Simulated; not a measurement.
# GeInAg4Tm2, PBE: a self-consistent calculation at fixed positions

Program: an electronic-structure code (development build), plane waves with its own PAW datasets. The cell is a crystal's, with a point defect. It was generated, and needn't be a real material.

## Input

Lengths are in Å, energies in eV and positions fractional. Keys for the starting density, mixing and convergence are left out.

```yaml
crystal:
  lattice:
    - [-3.696722, 0.204509, 3.397495]
    - [3.563967, -0.110561, 3.26474]
    - [-0.31507, 7.039609, 0.093949]
  atoms:
    - { symbol: Ge, position: [0.031159, 0.976484, 0.974913] }
    - { symbol: In, position: [0.483202, 0.527917, 0.504724] }
    - { symbol: Ag, position: [0.05235, 0.534262, 0.246376] }
    - { symbol: Ag, position: [0.427626, 0.969475, 0.753156] }
    - { symbol: Ag, position: [0.002061, 0.518732, 0.739106] }
    - { symbol: Ag, position: [0.46184, 0.027278, 0.267393] }
    - { symbol: Tm, position: [0.954028, 0.919087, 0.505801] }
    - { symbol: Tm, position: [0.514854, 0.464671, 0.980082] }
kpoints:
  mp_grid: { grid: [4, 4, 3], shift: [0.5, 0.0, 0.0] }
magnetization:
  spin_polarized: false
scf:
  occupations: { method: fermi_dirac }
  lower_state_search: "off"
hamiltonian:
  pseudopotentials: { kind: paw }
  xc: pbe
basis:
  ecutwfc: 420
```

## Result

- Free energy: -66078.3819 eV per cell, -8259.7977 eV per atom (its zero depends on the PAW datasets)
- Energy extrapolated to zero smearing: -66077.9835 eV per cell
- Valence electrons: 149
- k-points at the start of the run: 24
- Spin: not polarised

Electrons near each atom are the smooth valence density's integral over a sphere (radii in Å: Ge 1.40, In 1.40, Ag 1.40, Tm 1.40). The spheres may overlap, only waves up to 11 Å⁻¹ are summed, and the values aren't ionic charges.

| Atom | Electrons |
|---|---|
| Ge 1 | 12.83 |
| In 2 | 11.55 |
| Ag 3 | 18.11 |
| Ag 4 | 18.27 |
| Ag 5 | 18.22 |
| Ag 6 | 18.06 |
| Tm 7 | 21.04 |
| Tm 8 | 20.90 |

Long-wave Fourier components of the smooth valence density, as its integral over the cell times exp(-iG·r), in electrons:

| h k l | d, Å | Re | Im |
|---|---|---|---|
| 0 0 1 | 7.018 | -1.35 | 5.81 |
| 1 0 0 | 4.990 | 1.94 | -12.4 |
| 0 1 0 | 4.812 | -0.38 | 14.3 |
| 1 0 1 | 4.228 | -16.5 | -2.95 |
| 0 1 -1 | 4.045 | -9.81 | -12.2 |
| 1 0 -1 | 3.923 | -12.8 | -6.04 |
| 0 1 1 | 3.897 | -17.8 | -12.8 |
| 1 -1 0 | 3.618 | -3.06 | -19.6 |
| 0 0 2 | 3.509 | -3.19 | 6.79 |
| 1 -1 1 | 3.336 | 5.15 | -2.85 |
| 1 1 0 | 3.329 | -2.77 | 12.7 |
| 1 -1 -1 | 3.107 | 0.58 | -9.73 |
| 1 1 1 | 3.037 | 19.5 | -4.38 |
| 1 0 2 | 2.983 | 1.44 | 8.98 |

This state isn't known to be the ground state.
